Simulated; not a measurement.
# Eu2As2O8, PBE +U: a self-consistent calculation at fixed positions

Program: an electronic-structure code (development build), plane waves with its own PAW datasets. The cell is a slab in vacuum. It was generated, and needn't be a real material.

## Input

Lengths are in Å, energies in eV and positions fractional. Keys for the starting density, mixing and convergence are left out.

```yaml
crystal:
  lattice:
    - [6.008569, 0.0, 0.0]
    - [-1.784258, 5.762205, 0.0]
    - [0.0, 0.0, 16.652706]
  atoms:
    - { symbol: Eu, position: [0.404595, 0.554736, 0.113146], spin: 7.0 }
    - { symbol: Eu, position: [0.056964, 0.9856, 0.178395], spin: 7.0 }
    - { symbol: As, position: [0.785526, 0.186313, 0.035667] }
    - { symbol: As, position: [0.650049, 0.353887, 0.235294] }
    - { symbol: O, position: [0.282264, 0.706328, 0.223951] }
    - { symbol: O, position: [0.75001, 0.627741, 0.199516] }
    - { symbol: O, position: [0.641729, 0.353063, 0.035291] }
    - { symbol: O, position: [0.390835, 0.285901, 0.186275] }
    - { symbol: O, position: [0.14658, 0.818631, 0.072524] }
    - { symbol: O, position: [0.094951, 0.315165, 0.090028] }
    - { symbol: O, position: [0.833626, 0.196696, 0.250076] }
    - { symbol: O, position: [0.67281, 0.962305, 0.077061] }
kpoints:
  mp_grid: { grid: [3, 3, 1], shift: [0.0, 0.0, 0.0] }
magnetization:
  spin_polarized: true
scf:
  occupations: { method: fermi_dirac }
hamiltonian:
  pseudopotentials: { kind: paw }
  xc: pbe
  hubbard:
    sites: [{ species: Eu, l: f, u_eff: 4.94 }]
    projectors: all-electron-ortho-atomic
basis:
  ecutwfc: 420
```

## Result

- Free energy: -31776.5841 eV per cell, -2648.0487 eV per atom (its zero depends on the PAW datasets)
- Energy extrapolated to zero smearing: -31776.4871 eV per cell
- Valence electrons: 112
- k-points at the start of the run: 5
- Spin: collinear
- Total spin moment of the cell: about 10.5 μB

Electrons near each atom are the smooth valence density's integral over a sphere (radii in Å: Eu 1.40, As 1.40, O 0.95). The spheres may overlap, only waves up to 11 Å⁻¹ are summed, and the values aren't ionic charges. The spin moments are the program's own, from other spheres that don't overlap.

| Atom | Electrons | Spin moment, μB |
|---|---|---|
| Eu 1 | 15.03 | 5.70 |
| Eu 2 | 14.73 | 5.96 |
| As 3 | 17.07 | -0.03 |
| As 4 | 15.99 | 0.05 |
| O 5 | 5.40 | -0.78 |
| O 6 | 5.76 | 0.04 |
| O 7 | 5.97 | -0.08 |
| O 8 | 5.90 | 0.04 |
| O 9 | 5.42 | -0.74 |
| O 10 | 5.69 | -0.16 |
| O 11 | 5.70 | 0.09 |
| O 12 | 6.02 | -0.08 |

Long-wave Fourier components of the smooth valence density, as its integral over the cell times exp(-iG·r), in electrons:

| h k l | d, Å | Re | Im |
|---|---|---|---|
| 0 0 1 | 16.653 | 62.1 | -76.5 |
| 0 0 2 | 8.326 | -13.8 | -62.5 |
| 0 1 0 | 5.762 | -4.78 | -20.6 |
| 1 0 0 | 5.740 | -3.84 | 13.3 |
| 0 0 3 | 5.551 | -21.1 | -8.60 |
| 0 1 1 | 5.445 | -10.4 | -5.57 |
| 0 1 -1 | 5.445 | 10.6 | -16.9 |
| 1 0 1 | 5.426 | 3.23 | 9.44 |
| 1 0 -1 | 5.426 | -6.18 | 3.53 |
| 1 -1 0 | 4.846 | 1.37 | 0.37 |
| 0 1 2 | 4.738 | 3.26 | -0.35 |
| 0 1 -2 | 4.738 | 8.48 | -4.37 |
| 1 0 2 | 4.726 | -4.07 | 5.13 |
| 1 0 -2 | 4.726 | 6.34 | 2.28 |

This state isn't known to be the ground state.
